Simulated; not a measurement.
# Tb2Os4, PBE: a self-consistent calculation at fixed positions

Program: an electronic-structure code (development build), plane waves with its own PAW datasets. The cell is a known structure type with other elements put in, then strained and with its atoms displaced. It was generated, and needn't be a real material.

## Input

Lengths are in Å, energies in eV and positions fractional. Keys for the starting density, mixing and convergence are left out.

```yaml
crystal:
  lattice:
    - [-0.044723, 3.724751, 3.67975]
    - [3.557013, -0.040369, 3.675397]
    - [3.622959, 3.786344, -0.106316]
  atoms:
    - { symbol: Tb, position: [0.010239, 0.019846, 0.987681] }
    - { symbol: Tb, position: [0.256816, 0.232706, 0.238355] }
    - { symbol: Os, position: [0.615695, 0.622575, 0.64224] }
    - { symbol: Os, position: [0.131882, 0.590914, 0.607078] }
    - { symbol: Os, position: [0.635468, 0.62136, 0.132443] }
    - { symbol: Os, position: [0.641505, 0.140184, 0.614628] }
kpoints:
  mp_grid: { grid: [4, 4, 4], shift: [0.5, 0.0, 0.5] }
magnetization:
  spin_polarized: false
scf:
  occupations: { method: fermi_dirac }
  lower_state_search: "off"
hamiltonian:
  pseudopotentials: { kind: paw }
  xc: pbe
basis:
  ecutwfc: 420
```

## Result

- Free energy: -65416.2387 eV per cell, -10902.7065 eV per atom (its zero depends on the PAW datasets)
- Energy extrapolated to zero smearing: -65415.5485 eV per cell
- Valence electrons: 102
- k-points at the start of the run: 32
- Spin: not polarised

Electrons near each atom are the smooth valence density's integral over a sphere (radii in Å: Tb 1.40, Os 1.40). The spheres may overlap, only waves up to 11 Å⁻¹ are summed, and the values aren't ionic charges.

| Atom | Electrons |
|---|---|
| Tb 1 | 17.14 |
| Tb 2 | 17.15 |
| Os 3 | 15.19 |
| Os 4 | 15.17 |
| Os 5 | 15.13 |
| Os 6 | 15.20 |

Long-wave Fourier components of the smooth valence density, as the integral over the cell of the density times exp(-iG·r), in electrons:

| h k l | d, Å | Re | Im |
|---|---|---|---|
| 0 0 1 | 4.367 | -2.24 | 2.46 |
| 1 0 0 | 4.274 | -2.35 | 1.92 |
| 0 1 0 | 4.262 | -3.65 | -2.47 |
| 1 1 1 | 4.204 | -3.20 | -4.39 |
| 1 0 1 | 3.775 | -0.50 | -0.29 |
| 1 1 0 | 3.728 | 0.43 | -3.78 |
| 0 1 1 | 3.611 | 3.25 | -2.41 |
| 0 1 -1 | 2.689 | 20.9 | 0.79 |
| 1 0 -1 | 2.634 | 20.4 | -1.35 |
| 2 1 1 | 2.617 | 20.3 | -5.86 |
| 1 1 2 | 2.616 | 19.9 | 6.46 |
| 1 -1 0 | 2.603 | 20.5 | 0.72 |
| 1 2 1 | 2.556 | 18.8 | 5.08 |
| 1 0 2 | 2.291 | 19.3 | 16.7 |

This state isn't known to be the ground state. Spin polarisation was switched off, and a magnetic state may lie much lower.
